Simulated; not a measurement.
# In2O2TeSb, Hartree-Fock: a self-consistent calculation at fixed positions

Program: an electronic-structure code (development build), plane waves with its own PAW datasets. The cell is a crystal's, with a point defect. It was generated, and needn't be a real material.

## Input

Lengths are in Å, energies in eV and positions fractional. Keys for the starting density, mixing and convergence are left out.

```yaml
crystal:
  lattice:
    - [0.171782, 4.222836, -0.041271]
    - [4.104421, 0.171782, 0.09329]
    - [1.990239, 2.262723, -6.72085]
  atoms:
    - { symbol: In, position: [0.345076, 0.340539, 0.312438] }
    - { symbol: In, position: [0.652465, 0.660896, 0.684548] }
    - { symbol: O, position: [0.232502, 0.739074, 0.499585] }
    - { symbol: O, position: [0.762907, 0.258433, 0.502519] }
    - { symbol: Te, position: [0.007554, 0.992961, 0.008615] }
    - { symbol: Sb, position: [0.840666, 0.602016, 0.329235] }
kpoints:
  mp_grid: { grid: [3, 3, 2], shift: [0, 0, 0] }
magnetization:
  spin_polarized: false
scf:
  occupations: { method: fermi_dirac }
hamiltonian:
  pseudopotentials: { kind: paw }
  xc: hf
basis:
  ecutwfc: 420
```

## Result

The hybrid ran on the mesh above. Its free energy and density were then corrected to a 5×5×3 mesh, by adding the change that a PBE run showed between the two meshes.

- Free energy: -25523.8935 eV per cell, -4253.9822 eV per atom (its zero depends on the PAW datasets)
- Valence electrons: 69
- k-points at the start of the run: 10
- Spin: not polarised

Electrons near each atom are the smooth valence density's integral over a sphere (radii in Å: In 1.40, O 0.95, Te 1.40, Sb 1.40). The spheres may overlap, only waves up to 11 Å⁻¹ are summed, and the values aren't ionic charges.

| Atom | Electrons |
|---|---|
| In 1 | 11.75 |
| In 2 | 11.35 |
| O 3 | 5.73 |
| O 4 | 6.18 |
| Te 5 | 14.22 |
| Sb 6 | 14.80 |

Long-wave Fourier components of the smooth valence density, as its integral over the cell times exp(-iG·r), in electrons:

| h k l | d, Å | Re | Im |
|---|---|---|---|
| 0 0 1 | 6.740 | -12.4 | -12.3 |
| 1 0 1 | 4.045 | 5.70 | -10.8 |
| 1 0 0 | 3.994 | 7.80 | 8.35 |
| 0 1 0 | 3.966 | -7.62 | 7.07 |
| 0 1 1 | 3.866 | 11.2 | 4.19 |
| 0 0 2 | 3.370 | 3.27 | 6.48 |
| 1 0 2 | 3.107 | 16.8 | -1.20 |
| 0 1 -1 | 3.097 | 23.9 | -8.32 |
| 1 1 1 | 3.064 | 16.8 | 8.35 |
| 1 0 -1 | 3.039 | 14.7 | 0.80 |
| 0 1 2 | 2.958 | 22.6 | -9.11 |
| 1 -1 0 | 2.820 | 14.8 | -8.92 |
| 1 1 0 | 2.809 | 4.28 | -2.65 |
| 1 1 2 | 2.771 | 18.3 | -5.93 |

This state isn't known to be the ground state.
